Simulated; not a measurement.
# Zr2In2Au4, PBE: a self-consistent calculation at fixed positions

Program: an electronic-structure code (development build), plane waves with its own PAW datasets. The cell is strained, with displaced atoms. It was generated, and needn't be a real material.

## Input

Lengths are in Å, energies in eV and positions fractional. Keys for the starting density, mixing and convergence are left out.

```yaml
crystal:
  lattice:
    - [-3.342139, -0.003087, 3.339463]
    - [3.343363, 0.001417, 3.340687]
    - [0.004504, 6.689004, -0.00167]
  atoms:
    - { symbol: Zr, position: [0.003578, 0.050232, 0.486908] }
    - { symbol: Zr, position: [0.492082, 0.443007, 0.030515] }
    - { symbol: In, position: [0.000932, 0.984884, 0.015344] }
    - { symbol: In, position: [0.484688, 0.501267, 0.478674] }
    - { symbol: Au, position: [0.963017, 0.521197, 0.260333] }
    - { symbol: Au, position: [0.480891, 0.018918, 0.780197] }
    - { symbol: Au, position: [0.988204, 0.520183, 0.739288] }
    - { symbol: Au, position: [0.509906, 0.980117, 0.252762] }
kpoints:
  mp_grid: { grid: [4, 4, 3], shift: [0.0, 0.0, 0.0] }
magnetization:
  spin_polarized: false
scf:
  occupations: { method: fermi_dirac }
  lower_state_search: "off"
hamiltonian:
  pseudopotentials: { kind: paw }
  xc: pbe
basis:
  ecutwfc: 420
```

## Result

- Free energy: -72163.0044 eV per cell, -9020.3756 eV per atom (its zero depends on the PAW datasets)
- Energy extrapolated to zero smearing: -72162.9459 eV per cell
- Valence electrons: 126
- k-points at the start of the run: 26
- Spin: not polarised

Electrons near each atom are the smooth valence density's integral over a sphere (radii in Å: Zr 1.40, In 1.40, Au 1.40). The spheres may overlap, only waves up to 11 Å⁻¹ are summed, and the values aren't ionic charges.

| Atom | Electrons |
|---|---|
| Zr 1 | 10.05 |
| Zr 2 | 10.13 |
| In 3 | 11.63 |
| In 4 | 11.65 |
| Au 5 | 18.14 |
| Au 6 | 17.96 |
| Au 7 | 17.92 |
| Au 8 | 18.14 |

Long-wave Fourier components of the smooth valence density, as its integral over the cell times exp(-iG·r), in electrons:

| h k l | d, Å | Re | Im |
|---|---|---|---|
| 0 0 1 | 6.689 | 0.57 | -5.67 |
| 0 1 0 | 4.726 | 0.10 | -0.67 |
| 1 0 0 | 4.725 | -0.26 | 2.14 |
| 1 0 -1 | 3.861 | -5.57 | -1.81 |
| 0 1 1 | 3.861 | 11.1 | 0.78 |
| 0 1 -1 | 3.859 | 5.36 | -0.93 |
| 1 0 1 | 3.857 | 3.43 | 1.84 |
| 0 0 2 | 3.345 | -21.3 | 4.34 |
| 1 -1 0 | 3.343 | -20.4 | -7.89 |
| 1 1 0 | 3.340 | -22.3 | 0.49 |
| 1 -1 -1 | 2.992 | -3.43 | -1.64 |
| 1 1 -1 | 2.989 | 1.41 | 7.41 |
| 1 -1 1 | 2.989 | 2.36 | -8.62 |
| 1 1 1 | 2.988 | -2.71 | 1.18 |

This state isn't known to be the ground state.
